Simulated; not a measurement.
# Zr2O4Cu2, PBE: a self-consistent calculation at fixed positions

Program: an electronic-structure code (development build), plane waves with its own PAW datasets. The cell is a known structure type with other elements put in, then strained and with its atoms displaced. It was generated, and needn't be a real material.

## Input

Lengths are in Å, energies in eV and positions fractional. Keys for the starting density, mixing and convergence are left out.

```yaml
crystal:
  lattice:
    - [1.740678, 2.754137, -0.007121]
    - [-1.721792, 2.743233, -0.01648]
    - [0.030158, -0.043907, 10.748879]
  atoms:
    - { symbol: Zr, position: [0.999729, 0.00727, 0.005244] }
    - { symbol: Zr, position: [0.014984, 0.975443, 0.498183] }
    - { symbol: O, position: [0.362177, 0.315012, 0.101406] }
    - { symbol: O, position: [0.677905, 0.659252, 0.579776] }
    - { symbol: O, position: [0.331611, 0.333871, 0.418729] }
    - { symbol: O, position: [0.678163, 0.684212, 0.904163] }
    - { symbol: Cu, position: [0.324828, 0.324015, 0.24054], spin: 1, spin_axis: [-0.34702, -0.92884, -0.12976] }
    - { symbol: Cu, position: [0.635239, 0.691749, 0.760894], spin: 1, spin_axis: [0.46881, -0.73777, -0.48571] }
kpoints:
  mp_grid: { grid: [6, 6, 2], shift: [0.0, 0.5, 0.0] }
magnetization:
  noncollinear: true
  spin_orbit: false
scf:
  occupations: { method: gaussian, width: 0.0107 }
hamiltonian:
  pseudopotentials: { kind: paw }
  xc: pbe
basis:
  ecutwfc: 420
```

## Result

- Free energy: -23889.7956 eV per cell, -2986.2245 eV per atom (its zero depends on the PAW datasets)
- Energy extrapolated to zero smearing: -23889.7955 eV per cell
- Valence electrons: 86
- k-points at the start of the run: 36
- Spin: spinor wavefunctions, with every site's spin moment under 0.01 μB

Electrons near each atom are the smooth valence density's integral over a sphere (radii in Å: Zr 1.40, O 0.95, Cu 1.40). The spheres may overlap, only waves up to 11 Å⁻¹ are summed, and the values aren't ionic charges.

| Atom | Electrons |
|---|---|
| Zr 1 | 10.38 |
| Zr 2 | 10.56 |
| O 3 | 6.12 |
| O 4 | 5.84 |
| O 5 | 5.85 |
| O 6 | 6.02 |
| Cu 7 | 20.17 |
| Cu 8 | 19.85 |

Long-wave Fourier components of the smooth valence density, as its integral over the cell times exp(-iG·r), in electrons:

| h k l | d, Å | Re | Im |
|---|---|---|---|
| 0 0 1 | 10.748 | 1.66 | -0.72 |
| 0 0 2 | 5.374 | -6.49 | -0.16 |
| 0 0 3 | 3.583 | -9.23 | -0.72 |
| 1 0 0 | 2.938 | -13.3 | -1.82 |
| 0 1 0 | 2.921 | -8.19 | 1.11 |
| 1 0 1 | 2.835 | -32.3 | -1.49 |
| 1 0 -1 | 2.834 | 29.7 | 3.39 |
| 0 1 -1 | 2.825 | 34.3 | -1.81 |
| 0 1 1 | 2.812 | -33.3 | 0.18 |
| 1 1 0 | 2.749 | -13.0 | -0.42 |
| 0 0 4 | 2.687 | 27.2 | -0.55 |
| 1 1 -1 | 2.668 | -31.4 | -1.41 |
| 1 1 1 | 2.658 | 29.5 | 0.73 |
| 1 0 2 | 2.579 | 18.1 | 1.92 |

This state isn't known to be the ground state.
